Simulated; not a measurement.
# Ce2Mn2Si2, PBE: a self-consistent calculation at fixed positions

Program: an electronic-structure code (development build), plane waves with its own PAW datasets. The cell is a known structure type with other elements put in, then strained and with its atoms displaced. It was generated, and needn't be a real material.

## Input

Lengths are in Å, energies in eV and positions fractional. Keys for the starting density, mixing and convergence are left out.

```yaml
crystal:
  lattice:
    - [4.074907, 0.000505, -0.001124]
    - [0.000505, 4.07171, -0.001566]
    - [-0.002001, -0.002788, 7.247949]
  atoms:
    - { symbol: Ce, position: [0.984561, 0.466433, 0.675014] }
    - { symbol: Ce, position: [0.541685, 0.986825, 0.325812] }
    - { symbol: Mn, position: [0.989129, 0.960669, 0.978887] }
    - { symbol: Mn, position: [0.500084, 0.509661, 0.980913] }
    - { symbol: Si, position: [0.007651, 0.502795, 0.213222] }
    - { symbol: Si, position: [0.504966, 0.005331, 0.790953] }
kpoints:
  mp_grid: { grid: [5, 5, 3], shift: [0.0, 0.5, 0.0] }
magnetization:
  spin_polarized: false
scf:
  occupations: { method: fermi_dirac }
  lower_state_search: "off"
hamiltonian:
  pseudopotentials: { kind: paw }
  xc: pbe
basis:
  ecutwfc: 420
```

## Result

- Free energy: -22222.3166 eV per cell, -3703.7194 eV per atom (its zero depends on the PAW datasets)
- Energy extrapolated to zero smearing: -22222.0514 eV per cell
- Valence electrons: 62
- k-points at the start of the run: 38
- Spin: not polarised

Electrons near each atom are the smooth valence density's integral over a sphere (radii in Å: Ce 1.40, Mn 1.40, Si 1.40). The spheres may overlap, only waves up to 11 Å⁻¹ are summed, and the values aren't ionic charges.

| Atom | Electrons |
|---|---|
| Ce 1 | 9.42 |
| Ce 2 | 9.37 |
| Mn 3 | 14.59 |
| Mn 4 | 14.57 |
| Si 5 | 3.40 |
| Si 6 | 3.62 |

Long-wave Fourier components of the smooth valence density, as its integral over the cell times exp(-iG·r), in electrons:

| h k l | d, Å | Re | Im |
|---|---|---|---|
| 0 0 1 | 7.248 | 20.3 | 3.55 |
| 1 0 0 | 4.075 | 0.19 | 3.30 |
| 0 1 0 | 4.072 | -0.23 | 2.81 |
| 0 0 2 | 3.624 | 12.1 | 5.94 |
| 1 0 -1 | 3.553 | -0.76 | -7.38 |
| 1 0 1 | 3.551 | 0.48 | 7.05 |
| 0 1 -1 | 3.551 | -1.57 | 10.8 |
| 0 1 1 | 3.549 | 0.81 | -3.22 |
| 1 1 0 | 2.881 | 9.70 | 2.16 |
| 1 -1 0 | 2.880 | 10.0 | 0.70 |
| 1 0 -2 | 2.709 | 0.50 | 6.18 |
| 0 1 -2 | 2.708 | 1.32 | -3.59 |
| 1 0 2 | 2.707 | -0.92 | -6.49 |
| 0 1 2 | 2.706 | -1.95 | 9.97 |

This state isn't known to be the ground state.
